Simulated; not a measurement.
# Eu8Ge4, r2SCAN: a self-consistent calculation at fixed positions

Program: an electronic-structure code (development build), plane waves with its own PAW datasets. The cell matches entry 1531854 of the Crystallography Open Database, at 0.995 times its volume per atom.

## Input

Lengths are in Å, energies in eV and positions fractional. Keys for the starting density, mixing and convergence are left out.

```yaml
crystal:
  lattice:
    - [7.854748, 0.0, 0.0]
    - [0.0, 5.067805, 0.0]
    - [0.0, 0.0, 9.398946]
  atoms:
    - { symbol: Eu, position: [0.0196, 0.25, 0.6863] }
    - { symbol: Eu, position: [0.4804, 0.75, 0.1863] }
    - { symbol: Eu, position: [0.5196, 0.25, 0.8137] }
    - { symbol: Eu, position: [0.9804, 0.75, 0.3137] }
    - { symbol: Ge, position: [0.247, 0.25, 0.404] }
    - { symbol: Ge, position: [0.253, 0.75, 0.904] }
    - { symbol: Ge, position: [0.747, 0.25, 0.096] }
    - { symbol: Ge, position: [0.753, 0.75, 0.596] }
    - { symbol: Eu, position: [0.1545, 0.25, 0.0791] }
    - { symbol: Eu, position: [0.3455, 0.75, 0.5791] }
    - { symbol: Eu, position: [0.6545, 0.25, 0.4209] }
    - { symbol: Eu, position: [0.8455, 0.75, 0.9209] }
kpoints:
  mp_grid: { grid: [3, 4, 2], shift: [0.5, 0.0, 0.0] }
magnetization:
  spin_polarized: false
scf:
  occupations: { method: gaussian, width: 0.0668 }
  lower_state_search: standard
hamiltonian:
  pseudopotentials: { kind: paw }
  xc: r2scan
basis:
  ecutwfc: 500
```

## Result

- Free energy: -87400.0593 eV per cell, -7283.3383 eV per atom (its zero depends on the PAW datasets)
- Energy extrapolated to zero smearing: -87399.9721 eV per cell
- Valence electrons: 192
- k-points at the start of the run: 14 (the crystal's symmetry wasn't imposed)
- Spin: not polarised

Electrons near each atom are the smooth valence density's integral over a sphere (radii in Å: Eu 1.40, Ge 1.40). The spheres may overlap, only waves up to 11 Å⁻¹ are summed, and the values aren't ionic charges.

| Atom | Electrons |
|---|---|
| Eu 1 | 14.68 |
| Eu 2 | 14.68 |
| Eu 3 | 14.68 |
| Eu 4 | 14.68 |
| Ge 5 | 12.91 |
| Ge 6 | 12.91 |
| Ge 7 | 12.91 |
| Ge 8 | 12.91 |
| Eu 9 | 14.76 |
| Eu 10 | 14.76 |
| Eu 11 | 14.76 |
| Eu 12 | 14.76 |

Long-wave Fourier components of the smooth valence density, as its integral over the cell times exp(-iG·r), in electrons:

| h k l | d, Å | Re | Im |
|---|---|---|---|
| 1 0 1 | 6.027 | 5.51 | 0.00 |
| 1 0 -1 | 6.027 | 5.51 | 0.00 |
| 0 0 2 | 4.699 | 9.27 | 0.00 |
| 0 1 1 | 4.461 | -4.20 | 0.00 |
| 0 1 -1 | 4.461 | 4.22 | 0.00 |
| 1 1 0 | 4.258 | -0.03 | 0.00 |
| 1 -1 0 | 4.258 | -0.03 | 0.00 |
| 1 0 2 | 4.033 | 5.10 | 0.00 |
| 1 0 -2 | 4.033 | -5.10 | 0.00 |
| 2 0 0 | 3.927 | -16.3 | 0.00 |
| 1 1 1 | 3.879 | 5.11 | 0.00 |
| 1 1 -1 | 3.879 | 5.16 | 0.00 |
| 1 -1 1 | 3.879 | -5.16 | 0.00 |
| 1 -1 -1 | 3.879 | -5.11 | 0.00 |

This state isn't known to be the ground state.
